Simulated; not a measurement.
# VO2Li, B3LYP5: a self-consistent calculation at fixed positions

Program: an electronic-structure code (development build), plane waves with its own PAW datasets. The cell is strained, with displaced atoms. It was generated, and needn't be a real material.

## Input

Lengths are in Å, energies in eV and positions fractional. Keys for the starting density, mixing and convergence are left out.

```yaml
crystal:
  lattice:
    - [2.884607, 0.099283, 0.022637]
    - [-1.356322, 2.431376, -0.062633]
    - [-1.374354, 0.674523, 4.883488]
  atoms:
    - { symbol: V, position: [0.497495, 0.517119, 0.500569], spin: 2.0 }
    - { symbol: O, position: [0.245103, 0.753599, 0.734029] }
    - { symbol: O, position: [0.765336, 0.243336, 0.272299] }
    - { symbol: Li, position: [0.002251, 0.02109, 0.00257] }
kpoints:
  mp_grid: { grid: [4, 4, 2], shift: [0, 0, 0] }
magnetization:
  spin_polarized: true
scf:
  occupations: { method: gaussian, width: 0.0328 }
hamiltonian:
  pseudopotentials: { kind: paw }
  xc: b3lyp5
basis:
  ecutwfc: 420
```

## Result

The hybrid ran on the mesh above. Its free energy and density were then corrected to a 7×7×4 mesh, by adding the change that a BLYP run showed between the two meshes.

- Free energy: -4262.1700 eV per cell, -1065.5425 eV per atom (its zero depends on the PAW datasets)
- Valence electrons: 28
- k-points at the start of the run: 20
- Spin: collinear
- Total spin moment of the cell: about 2.2 μB

Electrons near each atom are the smooth valence density's integral over a sphere (radii in Å: V 1.40, O 0.95, Li 1.40). The spheres may overlap, only waves up to 11 Å⁻¹ are summed, and the values aren't ionic charges. The spin moments are the program's own, from other spheres that don't overlap.

| Atom | Electrons | Spin moment, μB |
|---|---|---|
| V 1 | 13.03 | 1.46 |
| O 2 | 5.82 | 0.04 |
| O 3 | 5.83 | 0.04 |
| Li 4 | 3.38 | 0.00 |

Long-wave Fourier components of the smooth valence density, as its integral over the cell times exp(-iG·r), in electrons:

| h k l | d, Å | Re | Im |
|---|---|---|---|
| 0 0 1 | 4.908 | -9.56 | 0.03 |
| 1 0 0 | 2.527 | -5.00 | -0.15 |
| 0 1 0 | 2.458 | -5.07 | 0.53 |
| 0 0 2 | 2.454 | 1.27 | 0.20 |
| 1 0 -1 | 2.429 | 0.95 | 0.24 |
| 1 -1 -1 | 2.371 | -4.99 | -0.65 |
| 1 -1 0 | 2.321 | 0.98 | 1.35 |
| 0 1 1 | 2.316 | 0.96 | -0.92 |
| 1 0 1 | 2.100 | 14.0 | -0.32 |
| 0 1 -1 | 2.095 | 14.0 | -0.61 |
| 1 -1 -2 | 1.988 | 13.2 | 0.95 |
| 1 0 -2 | 1.941 | -3.08 | -0.10 |
| 1 -1 1 | 1.902 | -2.75 | -0.59 |
| 0 1 2 | 1.856 | -2.69 | 0.34 |

This state isn't known to be the ground state. A hybrid can settle in a wrong state on a partly filled d or f shell, so these values are doubtful.
